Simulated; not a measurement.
# Ba2Mg2As8, PBE: a self-consistent calculation at fixed positions

Program: an electronic-structure code (development build), plane waves with its own PAW datasets. The cell is a known structure type with other elements put in, then strained and with its atoms displaced. It was generated, and needn't be a real material.

## Input

Lengths are in Å, energies in eV and positions fractional. Keys for the starting density, mixing and convergence are left out.

```yaml
crystal:
  lattice:
    - [4.555972, 0.028145, -0.000482]
    - [2.228527, -7.930356, -0.040999]
    - [0.000681, -0.032733, -6.435424]
  atoms:
    - { symbol: Ba, position: [0.85419, 0.299758, 0.451521] }
    - { symbol: Ba, position: [0.152446, 0.700323, 0.960096] }
    - { symbol: Mg, position: [0.419884, 0.16899, 0.993472] }
    - { symbol: Mg, position: [0.577065, 0.836887, 0.5085] }
    - { symbol: As, position: [0.309382, 0.384241, 0.202443] }
    - { symbol: As, position: [0.702964, 0.60768, 0.697713] }
    - { symbol: As, position: [0.33463, 0.329851, 0.735196] }
    - { symbol: As, position: [0.665785, 0.670704, 0.238935] }
    - { symbol: As, position: [0.470811, 0.046955, 0.316138] }
    - { symbol: As, position: [0.515614, 0.957033, 0.80546] }
    - { symbol: As, position: [0.918297, 0.154807, 0.011227] }
    - { symbol: As, position: [0.07172, 0.84533, 0.511178] }
kpoints:
  mp_grid: { grid: [4, 3, 3], shift: [0.0, 0.0, 0.0] }
magnetization:
  spin_polarized: false
scf:
  occupations: { method: fermi_dirac }
  lower_state_search: "off"
hamiltonian:
  pseudopotentials: { kind: paw }
  xc: pbe
basis:
  ecutwfc: 420
```

## Result

- Free energy: -54583.7427 eV per cell, -4548.6452 eV per atom (its zero depends on the PAW datasets)
- Energy extrapolated to zero smearing: -54583.6254 eV per cell
- Valence electrons: 160
- k-points at the start of the run: 19
- Spin: not polarised

Electrons near each atom are the smooth valence density's integral over a sphere (radii in Å: Ba 1.40, Mg 1.40, As 1.40). The spheres may overlap, only waves up to 11 Å⁻¹ are summed, and the values aren't ionic charges.

| Atom | Electrons |
|---|---|
| Ba 1 | 7.64 |
| Ba 2 | 7.61 |
| Mg 3 | 10.92 |
| Mg 4 | 10.96 |
| As 5 | 14.20 |
| As 6 | 14.16 |
| As 7 | 14.15 |
| As 8 | 14.11 |
| As 9 | 14.25 |
| As 10 | 14.30 |
| As 11 | 14.09 |
| As 12 | 14.09 |

Long-wave Fourier components of the smooth valence density, as its integral over the cell times exp(-iG·r), in electrons:

| h k l | d, Å | Re | Im |
|---|---|---|---|
| 0 1 0 | 7.944 | 12.1 | -1.04 |
| 0 0 1 | 6.435 | -1.43 | 0.65 |
| 0 1 1 | 5.026 | -5.42 | -23.9 |
| 0 1 -1 | 4.976 | 4.44 | -25.1 |
| 1 0 0 | 4.394 | -30.7 | -0.30 |
| 1 1 0 | 4.365 | -31.3 | 0.07 |
| 0 2 0 | 3.972 | -14.0 | 0.08 |
| 1 0 -1 | 3.633 | 1.26 | -7.47 |
| 1 0 1 | 3.624 | -0.76 | -8.30 |
| 1 1 1 | 3.618 | 2.55 | 7.35 |
| 1 1 -1 | 3.607 | 0.71 | 9.54 |
| 1 -1 0 | 3.475 | 14.5 | -2.05 |
| 1 2 0 | 3.433 | 15.6 | 0.00 |
| 0 2 1 | 3.395 | -10.0 | -27.1 |

This state isn't known to be the ground state.
